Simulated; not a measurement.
# Si4Bi4, r2SCAN: a self-consistent calculation at fixed positions

Program: an electronic-structure code (development build), plane waves with its own PAW datasets. The cell is a known structure type with other elements put in, at an estimated volume, with no exact symmetry. It was generated, and needn't be a real material.

## Input

Lengths are in Å, energies in eV and positions fractional. Keys for the starting density, mixing and convergence are left out.

```yaml
crystal:
  lattice:
    - [8.29704719, -0.01729074, 0.06082756]
    - [-0.00838511, 3.94583761, 0.00698083]
    - [0.04391225, 0.0103921, 6.00980344]
  atoms:
    - { symbol: Si, position: [0.033992, 0.329397, 0.588409] }
    - { symbol: Si, position: [0.440621, 0.745856, 0.099478] }
    - { symbol: Si, position: [0.506695, 0.269537, 0.857567] }
    - { symbol: Si, position: [0.975862, 0.770948, 0.417028] }
    - { symbol: Bi, position: [0.186264, 0.25506, 0.081449] }
    - { symbol: Bi, position: [0.321437, 0.79377, 0.634305] }
    - { symbol: Bi, position: [0.694581, 0.295905, 0.357332] }
    - { symbol: Bi, position: [0.810393, 0.788492, 0.875792] }
kpoints:
  mp_grid: { grid: [2, 5, 3], shift: [0.5, 0.0, 0.5] }
magnetization:
  spin_polarized: false
scf:
  occupations: { method: fermi_dirac, width: 0.0327 }
  lower_state_search: "off"
hamiltonian:
  pseudopotentials: { kind: paw }
  xc: r2scan
basis:
  ecutwfc: 500
```

## Result

- Free energy: -52194.8749 eV per cell, -6524.3594 eV per atom (its zero depends on the PAW datasets)
- Energy extrapolated to zero smearing: -52194.8656 eV per cell
- Valence electrons: 76
- k-points at the start of the run: 15
- Spin: not polarised

Electrons near each atom are the smooth valence density's integral over a sphere (radii in Å: Si 1.40, Bi 1.40). The spheres may overlap, only waves up to 11 Å⁻¹ are summed, and the values aren't ionic charges.

| Atom | Electrons |
|---|---|
| Si 1 | 3.44 |
| Si 2 | 3.20 |
| Si 3 | 3.23 |
| Si 4 | 3.43 |
| Bi 5 | 12.77 |
| Bi 6 | 12.82 |
| Bi 7 | 12.71 |
| Bi 8 | 12.70 |

Long-wave Fourier components of the smooth valence density, as its integral over the cell times exp(-iG·r), in electrons:

| h k l | d, Å | Re | Im |
|---|---|---|---|
| 1 0 0 | 8.296 | -0.07 | -0.65 |
| 0 0 1 | 6.009 | 2.82 | 2.89 |
| 1 0 1 | 4.901 | 8.39 | -2.42 |
| 1 0 -1 | 4.833 | 1.78 | -1.64 |
| 2 0 0 | 4.148 | -21.8 | 2.14 |
| 0 1 0 | 3.946 | 0.98 | -0.01 |
| 1 -1 0 | 3.569 | 0.55 | -1.39 |
| 1 1 0 | 3.558 | -0.20 | -3.03 |
| 2 0 1 | 3.437 | -18.7 | -1.21 |
| 2 0 -1 | 3.391 | 13.2 | -1.62 |
| 0 1 1 | 3.304 | -18.3 | 2.88 |
| 0 1 -1 | 3.293 | 21.2 | -6.61 |
| 1 1 1 | 3.074 | -19.9 | 0.44 |
| 1 -1 1 | 3.073 | 19.2 | 5.54 |

This state isn't known to be the ground state.
